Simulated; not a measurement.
# La2S2F2, HSE06: a self-consistent calculation at fixed positions

Program: an electronic-structure code (development build), plane waves with its own PAW datasets. The cell is strained, with displaced atoms. It was generated, and needn't be a real material.

## Input

Lengths are in Å, energies in eV and positions fractional. Keys for the starting density, mixing and convergence are left out.

```yaml
crystal:
  lattice:
    - [4.014668, 0.091746, 0.012586]
    - [0.091746, 3.980319, -0.03193]
    - [0.0218, -0.055305, 6.815947]
  atoms:
    - { symbol: La, position: [0.232396, 0.212425, 0.2417] }
    - { symbol: La, position: [0.748589, 0.740242, 0.75747] }
    - { symbol: S, position: [0.185005, 0.28221, 0.640178] }
    - { symbol: S, position: [0.707242, 0.706977, 0.356998] }
    - { symbol: F, position: [0.742071, 0.233815, 0.988443] }
    - { symbol: F, position: [0.199095, 0.68884, 0.979231] }
kpoints:
  mp_grid: { grid: [3, 3, 2], shift: [0, 0, 0] }
magnetization:
  spin_polarized: false
scf:
  occupations: { method: fermi_dirac }
hamiltonian:
  pseudopotentials: { kind: paw }
  xc: hse06
basis:
  ecutwfc: 420
```

## Result

The hybrid ran on the mesh above. Its free energy and density were then corrected to a 5×5×3 mesh, by adding the change that a PBE run showed between the two meshes.

- Free energy: -15943.6489 eV per cell, -2657.2748 eV per atom (its zero depends on the PAW datasets)
- Valence electrons: 48
- k-points at the start of the run: 10
- Spin: not polarised

Electrons near each atom are the smooth valence density's integral over a sphere (radii in Å: La 1.40, S 1.32, F 0.96). The spheres may overlap, only waves up to 11 Å⁻¹ are summed, and the values aren't ionic charges.

| Atom | Electrons |
|---|---|
| La 1 | 8.11 |
| La 2 | 8.20 |
| S 3 | 5.57 |
| S 4 | 5.52 |
| F 5 | 6.76 |
| F 6 | 6.77 |

Long-wave Fourier components of the smooth valence density, as its integral over the cell times exp(-iG·r), in electrons:

| h k l | d, Å | Re | Im |
|---|---|---|---|
| 0 0 1 | 6.815 | 7.59 | 1.34 |
| 1 0 0 | 4.011 | 2.78 | 0.56 |
| 0 1 0 | 3.977 | -2.53 | -0.32 |
| 1 0 1 | 3.467 | -3.34 | 1.66 |
| 0 1 -1 | 3.459 | 4.34 | 1.17 |
| 1 0 -1 | 3.447 | 5.85 | -1.12 |
| 0 1 1 | 3.411 | -5.38 | -1.85 |
| 0 0 2 | 3.408 | 0.45 | 2.28 |
| 1 1 0 | 2.891 | -2.53 | 0.93 |
| 1 -1 0 | 2.761 | 0.55 | 1.38 |
| 1 1 -1 | 2.668 | 13.1 | 4.53 |
| 1 1 1 | 2.655 | 9.29 | 5.50 |
| 0 1 -2 | 2.609 | 3.28 | -0.02 |
| 1 0 2 | 2.606 | -2.84 | -0.79 |

This state isn't known to be the ground state.
